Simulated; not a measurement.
# BaO3, PBE: a self-consistent calculation at fixed positions

Program: an electronic-structure code (development build), plane waves with its own PAW datasets. The cell is a crystal's, with a point defect. It was generated, and needn't be a real material.

## Input

Lengths are in Å, energies in eV and positions fractional. Keys for the starting density, mixing and convergence are left out.

```yaml
crystal:
  lattice:
    - [4.492169, -0.003207, -0.023306]
    - [-0.003207, 4.460403, -0.020468]
    - [-0.023306, -0.020468, 4.454206]
  atoms:
    - { symbol: Ba, position: [0.992141, 0.071997, 0.952616] }
    - { symbol: O, position: [0.449104, 0.49983, 0.030994] }
    - { symbol: O, position: [0.929343, 0.522121, 0.487158] }
    - { symbol: O, position: [0.438095, 0.933937, 0.498193] }
kpoints:
  mp_grid: { grid: [4, 4, 4], shift: [0.0, 0.0, 0.0] }
magnetization:
  spin_polarized: false
scf:
  occupations: { method: tetrahedron }
hamiltonian:
  pseudopotentials: { kind: paw }
  xc: pbe
basis:
  ecutwfc: 420
```

## Result

- Free energy: -7643.5696 eV per cell, -1910.8924 eV per atom (its zero depends on the PAW datasets)
- Valence electrons: 28
- k-points at the start of the run: 36
- Spin: not polarised

Electrons near each atom are the smooth valence density's integral over a sphere (radii in Å: Ba 1.40, O 0.95). The spheres may overlap, only waves up to 11 Å⁻¹ are summed, and the values aren't ionic charges.

| Atom | Electrons |
|---|---|
| Ba 1 | 7.27 |
| O 2 | 5.20 |
| O 3 | 5.20 |
| O 4 | 5.19 |

Long-wave Fourier components of the smooth valence density, as its integral over the cell times exp(-iG·r), in electrons:

| h k l | d, Å | Re | Im |
|---|---|---|---|
| 1 0 0 | 4.492 | 0.65 | -1.11 |
| 0 1 0 | 4.460 | -0.53 | 0.34 |
| 0 0 1 | 4.454 | 0.15 | 0.18 |
| 1 0 -1 | 3.179 | -0.29 | -3.10 |
| 1 -1 0 | 3.167 | -0.68 | 0.85 |
| 0 1 -1 | 3.166 | -1.41 | -6.20 |
| 1 1 0 | 3.163 | 0.30 | -4.66 |
| 1 0 1 | 3.146 | -0.72 | 0.20 |
| 0 1 1 | 3.137 | -0.36 | -1.82 |
| 1 1 -1 | 2.596 | 11.8 | 3.85 |
| 1 -1 -1 | 2.582 | 13.0 | 4.12 |
| 1 -1 1 | 2.580 | 12.4 | 4.60 |
| 1 1 1 | 2.562 | 12.4 | 4.44 |
| 2 0 0 | 2.246 | 8.75 | 7.09 |

This state isn't known to be the ground state.
